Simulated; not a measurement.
# V4O12Li4, PBE +U: a self-consistent calculation at fixed positions

Program: an electronic-structure code (development build), plane waves with its own PAW datasets. The cell is a known structure type with other elements put in, at an estimated volume. It was generated, and needn't be a real material.

## Input

Lengths are in Å, energies in eV and positions fractional. Keys for the starting density, mixing and convergence are left out.

```yaml
crystal:
  lattice:
    - [2.53524713, 4.39116975, 0.0]
    - [-5.07049425, 8.7823395, 0.0]
    - [0.0, -2.9274465, 4.55188719]
  atoms:
    - { symbol: V, position: [0.9677, 0.48385, 0.9031] }
    - { symbol: V, position: [0.9677, 0.98385, 0.9031] }
    - { symbol: V, position: [0.4677, 0.23385, 0.4031] }
    - { symbol: V, position: [0.4677, 0.73385, 0.4031] }
    - { symbol: O, position: [0.8566, 0.30435, 0.7129] }
    - { symbol: O, position: [0.8566, 0.80435, 0.7129] }
    - { symbol: O, position: [0.2476, 0.4283, 0.7129] }
    - { symbol: O, position: [0.2476, 0.9283, 0.7129] }
    - { symbol: O, position: [0.6087, 0.1238, 0.7129] }
    - { symbol: O, position: [0.6087, 0.6238, 0.7129] }
    - { symbol: O, position: [0.7476, 0.05435, 0.2129] }
    - { symbol: O, position: [0.7476, 0.55435, 0.2129] }
    - { symbol: O, position: [0.1087, 0.1783, 0.2129] }
    - { symbol: O, position: [0.1087, 0.6783, 0.2129] }
    - { symbol: O, position: [0.3566, 0.3738, 0.2129] }
    - { symbol: O, position: [0.3566, 0.8738, 0.2129] }
    - { symbol: Li, position: [0.688, 0.344, 0.064] }
    - { symbol: Li, position: [0.688, 0.844, 0.064] }
    - { symbol: Li, position: [0.188, 0.094, 0.564] }
    - { symbol: Li, position: [0.188, 0.594, 0.564] }
kpoints:
  mp_grid: { grid: [4, 2, 4], shift: [0.0, 0.0, 0.0] }
magnetization:
  spin_polarized: false
scf:
  occupations: { method: fermi_dirac }
hamiltonian:
  pseudopotentials: { kind: paw }
  xc: pbe
  hubbard:
    projectors: all-electron-ortho-atomic
    sites: [{ species: V, l: d, u: 3.16, j: 0.52 }]
basis:
  ecutwfc: 420
```

## Result

- Free energy: -19280.5914 eV per cell, -964.0296 eV per atom (its zero depends on the PAW datasets)
- Energy extrapolated to zero smearing: -19280.5910 eV per cell
- Valence electrons: 136
- k-points at the start of the run: 14
- Spin: not polarised

Electrons near each atom are the smooth valence density's integral over a sphere (radii in Å: V 1.40, O 0.95, Li 1.40). The spheres may overlap, only waves up to 11 Å⁻¹ are summed, and the values aren't ionic charges.

| Atom | Electrons |
|---|---|
| V 1 | 13.09 |
| V 2 | 13.09 |
| V 3 | 13.09 |
| V 4 | 13.09 |
| O 5 | 5.65 |
| O 6 | 5.65 |
| O 7 | 5.65 |
| O 8 | 5.65 |
| O 9 | 5.65 |
| O 10 | 5.65 |
| O 11 | 5.65 |
| O 12 | 5.65 |
| O 13 | 5.65 |
| O 14 | 5.65 |
| O 15 | 5.65 |
| O 16 | 5.65 |
| Li 17 | 3.33 |
| Li 18 | 3.33 |
| Li 19 | 3.33 |
| Li 20 | 3.33 |

Eigenvalues of the Hubbard occupation matrices (for one spin):

- V 1 3d: 0.27 0.27 0.28 0.37 0.37
- V 2 3d: 0.27 0.27 0.28 0.37 0.37
- V 3 3d: 0.27 0.27 0.28 0.37 0.37
- V 4 3d: 0.27 0.27 0.28 0.37 0.37

Long-wave Fourier components of the smooth valence density, as the integral over the cell of the density times exp(-iG·r), in electrons:

| h k l | d, Å | Re | Im |
|---|---|---|---|
| 0 2 -1 | 3.693 | 36.4 | -7.98 |
| 1 0 -1 | 3.693 | 36.4 | -7.98 |
| 1 2 0 | 3.693 | 36.4 | 7.98 |
| 0 2 1 | 2.695 | 14.2 | 25.0 |
| 1 0 1 | 2.695 | 14.3 | 25.0 |
| 1 2 -2 | 2.695 | 14.3 | -25.0 |
| 1 -2 0 | 2.535 | 13.0 | 0.00 |
| 1 4 -1 | 2.535 | 13.0 | 0.00 |
| 2 2 -1 | 2.535 | 13.0 | 0.00 |
| 0 0 2 | 2.276 | -24.6 | 0.63 |
| 1 -2 1 | 2.215 | 32.0 | 7.49 |
| 1 4 -2 | 2.215 | -32.0 | 7.49 |
| 1 -2 -1 | 2.215 | -32.0 | 7.49 |
| 1 4 0 | 2.215 | 32.0 | 7.49 |

This state isn't known to be the ground state.
